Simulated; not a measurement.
# Cm2O4, PBE: a self-consistent calculation at fixed positions

Program: an electronic-structure code (development build), plane waves with its own PAW datasets. The cell is a known structure type with other elements put in, at an estimated volume. It was generated, and needn't be a real material.

## Input

Lengths are in Å, energies in eV and positions fractional. Keys for the starting density, mixing and convergence are left out.

```yaml
crystal:
  lattice:
    - [2.67103901, 2.67103901, 0.0]
    - [-2.67103901, 2.67103901, 0.0]
    - [0.0, 0.0, 5.34207803]
  atoms:
    - { symbol: Cm, position: [0.0, 0.0, 0.0], spin: 6.0 }
    - { symbol: Cm, position: [0.5, 0.5, 0.5], spin: 6.0 }
    - { symbol: O, position: [0.5, 0.0, 0.25] }
    - { symbol: O, position: [0.0, 0.5, 0.75] }
    - { symbol: O, position: [0.5, 0.0, 0.75] }
    - { symbol: O, position: [0.0, 0.5, 0.25] }
kpoints:
  mp_grid: { grid: [5, 5, 4], shift: [0.5, 0.5, 0.5] }
magnetization:
  spin_polarized: true
scf:
  occupations: { method: gaussian, width: 0.0657 }
hamiltonian:
  pseudopotentials: { kind: paw }
  xc: pbe
basis:
  ecutwfc: 420
```

## Result

- Free energy: -34665.1363 eV per cell, -5777.5227 eV per atom (its zero depends on the PAW datasets)
- Energy extrapolated to zero smearing: -34665.1314 eV per cell
- Valence electrons: 60
- k-points at the start of the run: 12
- Spin: collinear
- Total spin moment of the cell: about 12.0 μB

Electrons near each atom are the smooth valence density's integral over a sphere (radii in Å: Cm 1.40, O 0.95). The spheres may overlap, only waves up to 11 Å⁻¹ are summed, and the values aren't ionic charges. The spin moments are the program's own, from other spheres that don't overlap.

| Atom | Electrons | Spin moment, μB |
|---|---|---|
| Cm 1 | 15.54 | 5.71 |
| Cm 2 | 15.54 | 5.71 |
| O 3 | 5.70 | -0.09 |
| O 4 | 5.70 | -0.09 |
| O 5 | 5.70 | -0.09 |
| O 6 | 5.70 | -0.09 |

Long-wave Fourier components of the smooth valence density, as its integral over the cell times exp(-iG·r), in electrons:

| h k l | d, Å | Re | Im |
|---|---|---|---|
| 0 1 1 | 3.084 | 19.7 | 0.00 |
| 0 1 -1 | 3.084 | 19.7 | 0.00 |
| 1 0 1 | 3.084 | 19.7 | 0.00 |
| 1 0 -1 | 3.084 | 19.7 | 0.00 |
| 0 0 2 | 2.671 | 0.09 | 0.00 |
| 1 1 0 | 2.671 | 0.09 | 0.00 |
| 1 -1 0 | 2.671 | 0.09 | 0.00 |
| 1 1 2 | 1.889 | 20.8 | 0.00 |
| 1 1 -2 | 1.889 | 20.8 | 0.00 |
| 1 -1 2 | 1.889 | 20.8 | 0.00 |
| 1 -1 -2 | 1.889 | 20.8 | 0.00 |
| 0 2 0 | 1.889 | 20.8 | 0.00 |
| 2 0 0 | 1.889 | 20.8 | 0.00 |
| 0 1 3 | 1.611 | 6.58 | 0.00 |

This state isn't known to be the ground state. An open f shell has many self-consistent states, and a run often ends in a higher one.
